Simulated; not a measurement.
# Zn2Na2Sb2, PBE: a self-consistent calculation at fixed positions

Program: an electronic-structure code (development build), plane waves with its own PAW datasets. The cell is disordered. It was generated, and needn't be a real material.

## Input

Lengths are in Å, energies in eV and positions fractional. Keys for the starting density, mixing and convergence are left out.

```yaml
crystal:
  lattice:
    - [5.488733, -0.791317, 0.778018]
    - [-0.593997, 4.950949, -0.288308]
    - [0.173034, -0.090719, 5.566931]
  atoms:
    - { symbol: Zn, position: [0.912617, 0.337099, 0.353026] }
    - { symbol: Zn, position: [0.475394, 0.872321, 0.424939] }
    - { symbol: Na, position: [0.262437, 0.344414, 0.694904] }
    - { symbol: Na, position: [0.142677, 0.84185, 0.067001] }
    - { symbol: Sb, position: [0.672983, 0.219063, 0.947243] }
    - { symbol: Sb, position: [0.788233, 0.73116, 0.695384] }
kpoints:
  mp_grid: { grid: [4, 4, 4], shift: [0.5, 0.0, 0.0] }
magnetization:
  spin_polarized: false
scf:
  occupations: { method: fermi_dirac }
  lower_state_search: "off"
hamiltonian:
  pseudopotentials: { kind: paw }
  xc: pbe
basis:
  ecutwfc: 420
```

## Result

- Free energy: -22579.3838 eV per cell, -3763.2306 eV per atom (its zero depends on the PAW datasets)
- Energy extrapolated to zero smearing: -22579.3554 eV per cell
- Valence electrons: 72
- k-points at the start of the run: 32
- Spin: not polarised

Electrons near each atom are the smooth valence density's integral over a sphere (radii in Å: Zn 1.40, Na 1.40, Sb 1.40). The spheres may overlap, only waves up to 11 Å⁻¹ are summed, and the values aren't ionic charges.

| Atom | Electrons |
|---|---|
| Zn 1 | 11.09 |
| Zn 2 | 11.03 |
| Na 3 | 8.33 |
| Na 4 | 8.31 |
| Sb 5 | 13.12 |
| Sb 6 | 13.15 |

Long-wave Fourier components of the smooth valence density, as the integral over the cell of the density times exp(-iG·r), in electrons:

| h k l | d, Å | Re | Im |
|---|---|---|---|
| 0 0 1 | 5.485 | -3.70 | 6.79 |
| 1 0 0 | 5.333 | 0.07 | 12.7 |
| 0 1 0 | 4.814 | 2.59 | -1.18 |
| 1 0 1 | 4.165 | -3.20 | -2.69 |
| 1 -1 0 | 4.139 | -12.6 | -0.14 |
| 0 1 -1 | 3.680 | 6.06 | -1.86 |
| 1 -1 1 | 3.573 | -0.86 | 6.00 |
| 0 1 1 | 3.559 | 2.77 | -11.4 |
| 1 0 -1 | 3.554 | 6.91 | 4.60 |
| 1 1 0 | 3.190 | -5.57 | -3.96 |
| 1 -1 -1 | 3.087 | -7.96 | -36.0 |
| 1 1 1 | 2.848 | 5.06 | 3.72 |
| 0 0 2 | 2.742 | 1.96 | 5.17 |
| 1 1 -1 | 2.676 | 35.2 | 24.7 |

This state isn't known to be the ground state.
